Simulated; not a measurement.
# Fe6Ge6Nb, a composed functional: a self-consistent calculation at fixed positions

Program: an electronic-structure code (development build), plane waves with its own PAW datasets. The cell matches entry 1525981 of the Crystallography Open Database, at 1.018 times its volume per atom.

## Input

Lengths are in Å, energies in eV and positions fractional. Keys for the starting density, mixing and convergence are left out.

```yaml
crystal:
  lattice:
    - [5.04056036, 0.0, 0.0]
    - [-2.52028018, 4.36525607, 0.0]
    - [0.0, 0.0, 8.06187828]
  atoms:
    - { symbol: Fe, position: [0.5, 0.0, 0.251] }
    - { symbol: Fe, position: [0.5, 0.5, 0.251] }
    - { symbol: Fe, position: [0.0, 0.5, 0.251] }
    - { symbol: Fe, position: [0.0, 0.5, 0.749] }
    - { symbol: Fe, position: [0.5, 0.5, 0.749] }
    - { symbol: Fe, position: [0.5, 0.0, 0.749] }
    - { symbol: Ge, position: [0.3333, 0.6667, 0.5] }
    - { symbol: Ge, position: [0.6666, 0.3333, 0.5] }
    - { symbol: Ge, position: [0.0, 0.0, 0.167] }
    - { symbol: Ge, position: [0.0, 0.0, 0.833] }
    - { symbol: Nb, position: [0.0, 0.0, 0.0] }
    - { symbol: Ge, position: [0.3333, 0.6667, 0.0] }
    - { symbol: Ge, position: [0.6666, 0.3333, 0.0] }
kpoints:
  mp_grid: { grid: [4, 4, 3], shift: [0.0, 0.0, 0.0] }
magnetization:
  spin_polarized: false
scf:
  occupations: { method: gaussian, width: 0.0107 }
  lower_state_search: "off"
hamiltonian:
  pseudopotentials: { kind: paw }
  xc: { exchange: { pbe: 0.3, rpbe: 0.7 }, correlation: pbe }
basis:
  ecutwfc: 420
```

## Result

- Free energy: -57172.8589 eV per cell, -4397.9122 eV per atom (its zero depends on the PAW datasets)
- Energy extrapolated to zero smearing: -57172.8582 eV per cell
- Valence electrons: 193
- k-points at the start of the run: 14
- Spin: not polarised

Electrons near each atom are the smooth valence density's integral over a sphere (radii in Å: Fe 1.40, Ge 1.40, Nb 1.40). The spheres may overlap, only waves up to 11 Å⁻¹ are summed, and the values aren't ionic charges.

| Atom | Electrons |
|---|---|
| Fe 1 | 16.16 |
| Fe 2 | 16.16 |
| Fe 3 | 16.16 |
| Fe 4 | 16.16 |
| Fe 5 | 16.16 |
| Fe 6 | 16.16 |
| Ge 7 | 13.15 |
| Ge 8 | 13.15 |
| Ge 9 | 17.98 |
| Ge 10 | 17.98 |
| Nb 11 | 24.32 |
| Ge 12 | 13.39 |
| Ge 13 | 13.39 |

Long-wave Fourier components of the smooth valence density, as its integral over the cell times exp(-iG·r), in electrons:

| h k l | d, Å | Re | Im |
|---|---|---|---|
| 0 0 1 | 8.062 | 24.3 | 0.00 |
| 0 1 0 | 4.365 | -17.4 | 0.00 |
| 1 0 0 | 4.365 | -17.4 | -0.01 |
| 1 -1 0 | 4.365 | -17.4 | -0.01 |
| 0 0 2 | 4.031 | -36.4 | 0.00 |
| 0 1 1 | 3.839 | 20.0 | 0.00 |
| 0 1 -1 | 3.839 | 20.0 | 0.00 |
| 1 0 1 | 3.839 | 20.0 | 0.00 |
| 1 0 -1 | 3.839 | 20.0 | 0.00 |
| 1 -1 1 | 3.839 | 20.0 | 0.00 |
| 1 -1 -1 | 3.839 | 20.0 | 0.00 |
| 0 1 2 | 2.962 | 1.26 | 0.00 |
| 0 1 -2 | 2.962 | 1.26 | 0.00 |
| 1 0 2 | 2.961 | 1.25 | -0.01 |

This state isn't known to be the ground state.
